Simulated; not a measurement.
# Mg2Si2La, r2SCAN: a self-consistent calculation at fixed positions

Program: an electronic-structure code (development build), plane waves with its own PAW datasets. The cell is a known structure type with other elements put in, at an estimated volume. It was generated, and needn't be a real material.

## Input

Lengths are in Å, energies in eV and positions fractional. Keys for the starting density, mixing and convergence are left out.

```yaml
crystal:
  lattice:
    - [4.225363, 0.0, 0.0]
    - [0.0, 4.225363, 0.0]
    - [0.0, 0.0, 5.731581]
  atoms:
    - { symbol: Mg, position: [0.0, 0.5, 0.5] }
    - { symbol: Mg, position: [0.5, 0.0, 0.5] }
    - { symbol: Si, position: [0.5, 0.5, 0.24] }
    - { symbol: Si, position: [0.5, 0.5, 0.76] }
    - { symbol: La, position: [0.0, 0.0, 0.0] }
kpoints:
  mp_grid: { grid: [4, 4, 3], shift: [0.5, 0.5, 0.5] }
magnetization:
  spin_polarized: false
scf:
  occupations: { method: methfessel_paxton, width: 0.1145 }
  lower_state_search: "off"
hamiltonian:
  pseudopotentials: { kind: paw }
  xc: r2scan
basis:
  ecutwfc: 500
```

## Result

- Free energy: -11397.2546 eV per cell, -2279.4509 eV per atom (its zero depends on the PAW datasets)
- Energy extrapolated to zero smearing: -11397.2523 eV per cell
- Valence electrons: 39
- k-points at the start of the run: 6
- Spin: not polarised

Electrons near each atom are the smooth valence density's integral over a sphere (radii in Å: Mg 1.40, Si 1.40, La 1.40). The spheres may overlap, only waves up to 11 Å⁻¹ are summed, and the values aren't ionic charges.

| Atom | Electrons |
|---|---|
| Mg 1 | 9.24 |
| Mg 2 | 9.24 |
| Si 3 | 3.39 |
| Si 4 | 3.39 |
| La 5 | 8.18 |

Long-wave Fourier components of the smooth valence density, as its integral over the cell times exp(-iG·r), in electrons:

| h k l | d, Å | Re | Im |
|---|---|---|---|
| 0 0 1 | 5.732 | -9.32 | 0.00 |
| 0 1 0 | 4.225 | 1.90 | 0.00 |
| 1 0 0 | 4.225 | 1.90 | 0.00 |
| 0 1 1 | 3.401 | 4.66 | 0.00 |
| 0 1 -1 | 3.401 | 4.66 | 0.00 |
| 1 0 1 | 3.401 | 4.66 | 0.00 |
| 1 0 -1 | 3.401 | 4.66 | 0.00 |
| 1 1 0 | 2.988 | -8.15 | 0.00 |
| 1 -1 0 | 2.988 | -8.15 | 0.00 |
| 0 0 2 | 2.866 | 15.5 | 0.00 |
| 1 1 1 | 2.649 | 16.6 | 0.00 |
| 1 1 -1 | 2.649 | 16.6 | 0.00 |
| 1 -1 1 | 2.649 | 16.6 | 0.00 |
| 1 -1 -1 | 2.649 | 16.6 | 0.00 |

This state isn't known to be the ground state.
